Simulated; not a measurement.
# Ag4Er2In2, r2SCAN: a self-consistent calculation at fixed positions

Program: an electronic-structure code (development build), plane waves with its own PAW datasets. The cell matches entry 1509792 of the Crystallography Open Database, at 1.014 times its volume per atom.

## Input

Lengths are in Å, energies in eV and positions fractional. Keys for the starting density, mixing and convergence are left out.

```yaml
crystal:
  lattice:
    - [0.0, 6.91290711, 6.91290711]
    - [3.45645356, 0.0, 3.45645356]
    - [3.45645356, 3.45645356, 0.0]
  atoms:
    - { symbol: Ag, position: [0.125, 0.25, 0.25] }
    - { symbol: Ag, position: [0.625, 0.25, 0.25] }
    - { symbol: Ag, position: [0.375, 0.75, 0.75] }
    - { symbol: Ag, position: [0.875, 0.75, 0.75] }
    - { symbol: Er, position: [0.0, 0.0, 0.0], spin: 3.0 }
    - { symbol: Er, position: [0.5, 0.0, 0.0], spin: -3.0 }
    - { symbol: In, position: [0.25, 0.5, 0.5] }
    - { symbol: In, position: [0.75, 0.5, 0.5] }
kpoints:
  mp_grid: { grid: [3, 5, 5], shift: [0.0, 0.5, 0.5] }
magnetization:
  spin_polarized: true
scf:
  occupations: { method: fermi_dirac, width: 0.019 }
hamiltonian:
  pseudopotentials: { kind: paw }
  xc: r2scan
basis:
  ecutwfc: 500
```

## Result

- Free energy: -65841.7009 eV per cell, -8230.2126 eV per atom (its zero depends on the PAW datasets)
- Energy extrapolated to zero smearing: -65841.6976 eV per cell
- Valence electrons: 146
- k-points at the start of the run: 24
- Spin: collinear
- Total spin moment of the cell: about 0.0 μB

Electrons near each atom are the smooth valence density's integral over a sphere (radii in Å: Ag 1.40, Er 1.40, In 1.40). The spheres may overlap, only waves up to 11 Å⁻¹ are summed, and the values aren't ionic charges. The spin moments are the program's own, from other spheres that don't overlap.

| Atom | Electrons | Spin moment, μB |
|---|---|---|
| Ag 1 | 18.16 | 0.00 |
| Ag 2 | 18.16 | 0.00 |
| Ag 3 | 18.16 | 0.00 |
| Ag 4 | 18.16 | 0.00 |
| Er 5 | 19.83 | 2.92 |
| Er 6 | 19.83 | -2.92 |
| In 7 | 11.50 | 0.00 |
| In 8 | 11.50 | 0.00 |

Long-wave Fourier components of the smooth valence density, as its integral over the cell times exp(-iG·r), in electrons:

| h k l | d, Å | Re | Im |
|---|---|---|---|
| 0 0 1 | 3.991 | 14.9 | 0.00 |
| 0 1 0 | 3.991 | 14.9 | 0.00 |
| 2 1 1 | 3.991 | 14.9 | 0.00 |
| 2 0 0 | 3.991 | 14.9 | 0.00 |
| 2 0 1 | 3.457 | -7.27 | 0.00 |
| 2 1 0 | 3.457 | -7.27 | 0.00 |
| 0 1 1 | 3.457 | -7.26 | 0.00 |
| 0 1 -1 | 2.444 | 79.1 | 0.00 |
| 2 1 2 | 2.444 | 79.1 | 0.00 |
| 2 2 1 | 2.444 | 79.1 | 0.00 |
| 4 1 1 | 2.444 | 79.1 | 0.00 |
| 2 0 -1 | 2.444 | 79.1 | 0.00 |
| 2 -1 0 | 2.444 | 79.1 | 0.00 |
| 2 0 2 | 2.084 | 11.2 | 0.00 |

This state isn't known to be the ground state. An open f shell has many self-consistent states, and a run often ends in a higher one.
